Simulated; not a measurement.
# Hg2Ru2Si2, revPBE with spin-orbit coupling: a self-consistent calculation at fixed positions

Program: an electronic-structure code (development build), plane waves with its own PAW datasets. The cell is a known structure type with other elements put in, at an estimated volume. It was generated, and needn't be a real material.

## Input

Lengths are in Å, energies in eV and positions fractional. Keys for the starting density, mixing and convergence are left out.

```yaml
crystal:
  lattice:
    - [3.392694, 0.0, 0.0]
    - [0.0, 3.392694, 0.0]
    - [0.0, 0.0, 8.554492]
  atoms:
    - { symbol: Hg, position: [0.75, 0.75, 0.73063] }
    - { symbol: Hg, position: [0.25, 0.25, 0.26937] }
    - { symbol: Ru, position: [0.25, 0.25, 0.9146] }
    - { symbol: Ru, position: [0.75, 0.75, 0.0854] }
    - { symbol: Si, position: [0.75, 0.75, 0.4152] }
    - { symbol: Si, position: [0.25, 0.25, 0.5848] }
kpoints:
  mp_grid: { grid: [5, 5, 2], shift: [0.5, 0.5, 0.5] }
magnetization:
  noncollinear: true
  spin_orbit: true
scf:
  occupations: { method: gaussian, width: 0.0429 }
hamiltonian:
  pseudopotentials: { kind: paw_fr }
  xc: revpbe
basis:
  ecutwfc: 420
```

## Result

- Free energy: -40771.0505 eV per cell, -6795.1751 eV per atom (its zero depends on the PAW datasets)
- Energy extrapolated to zero smearing: -40771.0446 eV per cell
- Valence electrons: 80
- k-points at the start of the run: 6
- Spin: spinor wavefunctions, with every site's spin moment under 0.01 μB

Electrons near each atom are the smooth valence density's integral over a sphere (radii in Å: Hg 1.40, Ru 1.40, Si 1.40). The spheres may overlap, only waves up to 11 Å⁻¹ are summed, and the values aren't ionic charges.

| Atom | Electrons |
|---|---|
| Hg 1 | 18.85 |
| Hg 2 | 18.85 |
| Ru 3 | 14.92 |
| Ru 4 | 14.92 |
| Si 5 | 3.33 |
| Si 6 | 3.33 |

Long-wave Fourier components of the smooth valence density, as its integral over the cell times exp(-iG·r), in electrons:

| h k l | d, Å | Re | Im |
|---|---|---|---|
| 0 0 1 | 8.555 | 15.3 | 0.00 |
| 0 0 2 | 4.277 | -16.4 | 0.00 |
| 0 1 1 | 3.154 | -14.2 | 0.00 |
| 0 1 -1 | 3.154 | 14.2 | 0.00 |
| 1 0 1 | 3.154 | -14.2 | 0.00 |
| 1 0 -1 | 3.154 | 14.2 | 0.00 |
| 0 0 3 | 2.852 | 7.82 | 0.00 |
| 0 1 2 | 2.658 | 19.2 | 0.00 |
| 0 1 -2 | 2.658 | -19.2 | 0.00 |
| 1 0 2 | 2.658 | 19.2 | 0.00 |
| 1 0 -2 | 2.658 | -19.2 | 0.00 |
| 1 1 0 | 2.399 | -35.7 | 0.00 |
| 1 -1 0 | 2.399 | 35.7 | 0.00 |
| 1 1 1 | 2.310 | -9.50 | 0.00 |

A later search on this cell and these settings reached a state 31 meV per atom lower, so the state above isn't the ground state.
